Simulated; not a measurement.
# O4CuPr2, PBE +U: a self-consistent calculation at fixed positions

Program: an electronic-structure code (development build), plane waves with its own PAW datasets. The cell is strained, with displaced atoms. It was generated, and needn't be a real material.

## Input

Lengths are in Å, energies in eV and positions fractional. Keys for the starting density, mixing and convergence are left out.

```yaml
crystal:
  lattice:
    - [-0.073463, 4.058427, 0.137335]
    - [4.05119, -0.073463, 0.020644]
    - [1.956967, 1.780294, -6.190322]
  atoms:
    - { symbol: O, position: [0.476261, 0.991875, 0.004464] }
    - { symbol: O, position: [0.007105, 0.493123, 0.007562] }
    - { symbol: O, position: [0.749098, 0.257666, 0.488581] }
    - { symbol: O, position: [0.241336, 0.777421, 0.491478] }
    - { symbol: Cu, position: [0.000284, 0.992175, 0.009054], spin: 1.0 }
    - { symbol: Pr, position: [0.360558, 0.361596, 0.286747], spin: -2.0 }
    - { symbol: Pr, position: [0.645369, 0.647377, 0.701612], spin: -2.0 }
kpoints:
  mp_grid: { grid: [5, 5, 3], shift: [0.0, 0.5, 0.0] }
magnetization:
  spin_polarized: true
scf:
  occupations: { method: methfessel_paxton, width: 0.0347 }
hamiltonian:
  pseudopotentials: { kind: paw }
  xc: pbe
  hubbard:
    projectors: all-electron-atomic
    sites: [{ species: Cu, l: d, u_eff: 3.94 }]
basis:
  ecutwfc: 420
```

## Result

- Free energy: -22771.4579 eV per cell, -3253.0654 eV per atom (its zero depends on the PAW datasets)
- Energy extrapolated to zero smearing: -22771.4579 eV per cell
- Valence electrons: 69
- k-points at the start of the run: 38
- Spin: collinear
- Total spin moment of the cell: about -3.5 μB

Electrons near each atom are the smooth valence density's integral over a sphere (radii in Å: O 0.95, Cu 1.40, Pr 1.40). The spheres may overlap, only waves up to 11 Å⁻¹ are summed, and the values aren't ionic charges. The spin moments are the program's own, from other spheres that don't overlap.

| Atom | Electrons | Spin moment, μB |
|---|---|---|
| O 1 | 5.60 | 0.05 |
| O 2 | 5.60 | 0.04 |
| O 3 | 5.65 | 0.06 |
| O 4 | 5.65 | 0.06 |
| Cu 5 | 18.85 | 0.03 |
| Pr 6 | 10.38 | -1.66 |
| Pr 7 | 10.32 | -1.78 |

Eigenvalues of the Hubbard occupation matrices (spin up; spin down):

- Cu 5 3d: 0.92 0.98 0.99 1.00 1.00; 0.90 0.98 0.99 0.99 1.00

Long-wave Fourier components of the smooth valence density, as its integral over the cell times exp(-iG·r), in electrons:

| h k l | d, Å | Re | Im |
|---|---|---|---|
| 0 0 1 | 6.258 | 12.2 | -2.37 |
| 1 0 0 | 3.932 | 6.78 | -0.84 |
| 0 1 0 | 3.866 | 7.20 | 1.02 |
| 0 1 1 | 3.839 | 6.38 | -0.02 |
| 1 0 1 | 3.778 | 7.04 | -2.17 |
| 0 0 2 | 3.129 | 23.0 | -1.97 |
| 1 0 -1 | 3.010 | 24.7 | -0.53 |
| 0 1 -1 | 2.923 | 23.8 | 0.90 |
| 1 -1 0 | 2.917 | 7.46 | -1.93 |
| 0 1 2 | 2.888 | 24.9 | -0.27 |
| 1 1 1 | 2.812 | 7.06 | -0.61 |
| 1 0 2 | 2.812 | 23.6 | -2.09 |
| 1 -1 -1 | 2.686 | 11.4 | 0.46 |
| 1 1 0 | 2.620 | 11.8 | -0.71 |

This state isn't known to be the ground state. An open f shell has many self-consistent states, and a run often ends in a higher one.
